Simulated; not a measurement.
# TeClS2Cu3, PBE: a self-consistent calculation at fixed positions

Program: an electronic-structure code (development build), plane waves with its own PAW datasets. The cell is a crystal's, with a point defect. It was generated, and needn't be a real material.

## Input

Lengths are in Å, energies in eV and positions fractional. Keys for the starting density, mixing and convergence are left out.

```yaml
crystal:
  lattice:
    - [3.792288, 2.223732, 3.577829]
    - [-3.697287, 2.106526, 3.548814]
    - [-0.054003, -4.227644, 3.500428]
  atoms:
    - { symbol: Te, position: [0.288595, 0.231998, 0.202285] }
    - { symbol: Cl, position: [0.567798, 0.563706, 0.566252] }
    - { symbol: S, position: [0.951724, 0.968911, 0.45016] }
    - { symbol: S, position: [0.453033, 0.946568, 0.999247] }
    - { symbol: Cu, position: [0.715864, 0.206286, 0.785313] }
    - { symbol: Cu, position: [0.73429, 0.705121, 0.233346] }
    - { symbol: Cu, position: [0.24164, 0.780099, 0.807529] }
kpoints:
  mp_grid: { grid: [3, 4, 4], shift: [0.0, 0.0, 0.5] }
magnetization:
  spin_polarized: false
scf:
  occupations: { method: fermi_dirac }
  lower_state_search: "off"
hamiltonian:
  pseudopotentials: { kind: paw }
  xc: pbe
basis:
  ecutwfc: 420
```

## Result

- Free energy: -29737.2407 eV per cell, -4248.1772 eV per atom (its zero depends on the PAW datasets)
- Energy extrapolated to zero smearing: -29737.2323 eV per cell
- Valence electrons: 92
- k-points at the start of the run: 24
- Spin: not polarised

Electrons near each atom are the smooth valence density's integral over a sphere (radii in Å: Te 1.40, Cl 1.28, S 1.32, Cu 1.40). The spheres may overlap, only waves up to 11 Å⁻¹ are summed, and the values aren't ionic charges.

| Atom | Electrons |
|---|---|
| Te 1 | 14.24 |
| Cl 2 | 6.38 |
| S 3 | 5.14 |
| S 4 | 5.87 |
| Cu 5 | 18.31 |
| Cu 6 | 18.56 |
| Cu 7 | 18.52 |

Long-wave Fourier components of the smooth valence density, as its integral over the cell times exp(-iG·r), in electrons:

| h k l | d, Å | Re | Im |
|---|---|---|---|
| 1 0 0 | 5.617 | -12.9 | 6.39 |
| 0 1 0 | 5.474 | 8.48 | 8.48 |
| 0 0 1 | 5.430 | 10.5 | 4.12 |
| 1 1 0 | 4.124 | 7.41 | -3.03 |
| 0 1 1 | 4.094 | 10.3 | 6.75 |
| 1 0 1 | 4.074 | 0.09 | -9.20 |
| 1 0 -1 | 3.753 | -8.91 | -6.36 |
| 1 -1 0 | 3.743 | -0.79 | -9.13 |
| 0 1 -1 | 3.653 | 1.04 | -7.99 |
| 1 1 1 | 3.542 | -12.0 | 52.3 |
| 1 -1 -1 | 3.115 | -9.66 | 48.0 |
| 1 1 -1 | 3.076 | 4.60 | -49.0 |
| 1 -1 1 | 3.049 | -15.7 | -51.9 |
| 2 0 0 | 2.808 | -42.6 | -5.85 |

This state isn't known to be the ground state.
